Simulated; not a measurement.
# Ti2Cl2O2, r2SCAN: a self-consistent calculation at fixed positions

Program: an electronic-structure code (development build), plane waves with its own PAW datasets. The cell is strained, with displaced atoms. It was generated, and needn't be a real material.

## Input

Lengths are in Å, energies in eV and positions fractional. Keys for the starting density, mixing and convergence are left out.

```yaml
crystal:
  lattice:
    - [3.896063, -0.052086, -0.155232]
    - [-0.046451, 3.45096, -0.018055]
    - [-0.328896, -0.042894, 8.051838]
  atoms:
    - { symbol: Ti, position: [0.048693, 0.518185, 0.122213] }
    - { symbol: Ti, position: [0.511665, 0.007195, 0.878451] }
    - { symbol: Cl, position: [0.032833, 0.981719, 0.315724] }
    - { symbol: Cl, position: [0.543156, 0.488528, 0.691155] }
    - { symbol: O, position: [0.041689, 0.994637, 0.962957] }
    - { symbol: O, position: [0.490663, 0.429565, 0.05522] }
kpoints:
  mp_grid: { grid: [5, 5, 3], shift: [0.5, 0.0, 0.5] }
magnetization:
  spin_polarized: false
scf:
  occupations: { method: fermi_dirac, width: 0.0321 }
  lower_state_search: "off"
hamiltonian:
  pseudopotentials: { kind: paw }
  xc: r2scan
basis:
  ecutwfc: 500
```

## Result

- Free energy: -8321.8590 eV per cell, -1386.9765 eV per atom (its zero depends on the PAW datasets)
- Energy extrapolated to zero smearing: -8321.8415 eV per cell
- Valence electrons: 50
- k-points at the start of the run: 38
- Spin: not polarised

Electrons near each atom are the smooth valence density's integral over a sphere (radii in Å: Ti 1.40, Cl 1.28, O 0.95). The spheres may overlap, only waves up to 11 Å⁻¹ are summed, and the values aren't ionic charges.

| Atom | Electrons |
|---|---|
| Ti 1 | 11.35 |
| Ti 2 | 11.23 |
| Cl 3 | 6.35 |
| Cl 4 | 6.35 |
| O 5 | 5.76 |
| O 6 | 5.76 |

Long-wave Fourier components of the smooth valence density, as its integral over the cell times exp(-iG·r), in electrons:

| h k l | d, Å | Re | Im |
|---|---|---|---|
| 0 0 1 | 8.032 | 21.9 | -0.57 |
| 0 0 2 | 4.016 | 2.52 | -0.68 |
| 1 0 0 | 3.885 | -0.49 | -3.27 |
| 1 0 -1 | 3.614 | 3.38 | 13.2 |
| 0 1 0 | 3.450 | 0.52 | -1.20 |
| 1 0 1 | 3.392 | -4.11 | -18.1 |
| 0 1 -1 | 3.184 | -0.29 | -7.30 |
| 0 1 1 | 3.156 | 1.27 | 4.42 |
| 1 0 -2 | 2.912 | 1.75 | 2.98 |
| 1 0 2 | 2.686 | -0.73 | -5.87 |
| 0 0 3 | 2.677 | 1.88 | -1.21 |
| 0 1 -2 | 2.633 | 1.59 | -22.3 |
| 1 -1 0 | 2.616 | 0.22 | -3.20 |
| 0 1 2 | 2.601 | 0.50 | 19.5 |

This state isn't known to be the ground state.
